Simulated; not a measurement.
# Rh3GaSc, r2SCAN: a self-consistent calculation at fixed positions

Program: an electronic-structure code (development build), plane waves with its own PAW datasets. The cell is a known structure type with other elements put in, at an estimated volume. It was generated, and needn't be a real material.

## Input

Lengths are in Å, energies in eV and positions fractional. Keys for the starting density, mixing and convergence are left out.

```yaml
crystal:
  lattice:
    - [4.24022711, 0.0, 0.0]
    - [0.0, 4.24022711, 0.0]
    - [0.0, 0.0, 4.24022711]
  atoms:
    - { symbol: Rh, position: [0.0, 0.5, 0.5] }
    - { symbol: Rh, position: [0.5, 0.0, 0.5] }
    - { symbol: Rh, position: [0.5, 0.5, 0.0] }
    - { symbol: Ga, position: [0.5, 0.5, 0.5] }
    - { symbol: Sc, position: [0.0, 0.0, 0.0] }
kpoints:
  mp_grid: { grid: [4, 4, 4], shift: [0.5, 0.5, 0.5] }
magnetization:
  spin_polarized: false
scf:
  occupations: { method: fermi_dirac }
  lower_state_search: "off"
hamiltonian:
  pseudopotentials: { kind: paw }
  xc: r2scan
basis:
  ecutwfc: 500
```

## Result

- Free energy: -25175.6435 eV per cell, -5035.1287 eV per atom (its zero depends on the PAW datasets)
- Energy extrapolated to zero smearing: -25175.5884 eV per cell
- Valence electrons: 75
- k-points at the start of the run: 4
- Spin: not polarised

Electrons near each atom are the smooth valence density's integral over a sphere (radii in Å: Rh 1.40, Ga 1.40, Sc 1.40). The spheres may overlap, only waves up to 11 Å⁻¹ are summed, and the values aren't ionic charges.

| Atom | Electrons |
|---|---|
| Rh 1 | 16.69 |
| Rh 2 | 16.69 |
| Rh 3 | 16.69 |
| Ga 4 | 14.88 |
| Sc 5 | 9.38 |

Long-wave Fourier components of the smooth valence density, as its integral over the cell times exp(-iG·r), in electrons:

| h k l | d, Å | Re | Im |
|---|---|---|---|
| 0 0 1 | 4.240 | -16.0 | 0.00 |
| 0 1 0 | 4.240 | -16.0 | 0.00 |
| 1 0 0 | 4.240 | -16.0 | 0.00 |
| 0 1 1 | 2.998 | 4.54 | 0.00 |
| 0 1 -1 | 2.998 | 4.54 | 0.00 |
| 1 0 1 | 2.998 | 4.54 | 0.00 |
| 1 0 -1 | 2.998 | 4.54 | 0.00 |
| 1 1 0 | 2.998 | 4.54 | 0.00 |
| 1 -1 0 | 2.998 | 4.54 | 0.00 |
| 1 1 1 | 2.448 | 23.3 | 0.00 |
| 1 1 -1 | 2.448 | 23.3 | 0.00 |
| 1 -1 1 | 2.448 | 23.3 | 0.00 |
| 1 -1 -1 | 2.448 | 23.3 | 0.00 |
| 0 0 2 | 2.120 | 33.4 | 0.00 |

This state isn't known to be the ground state.
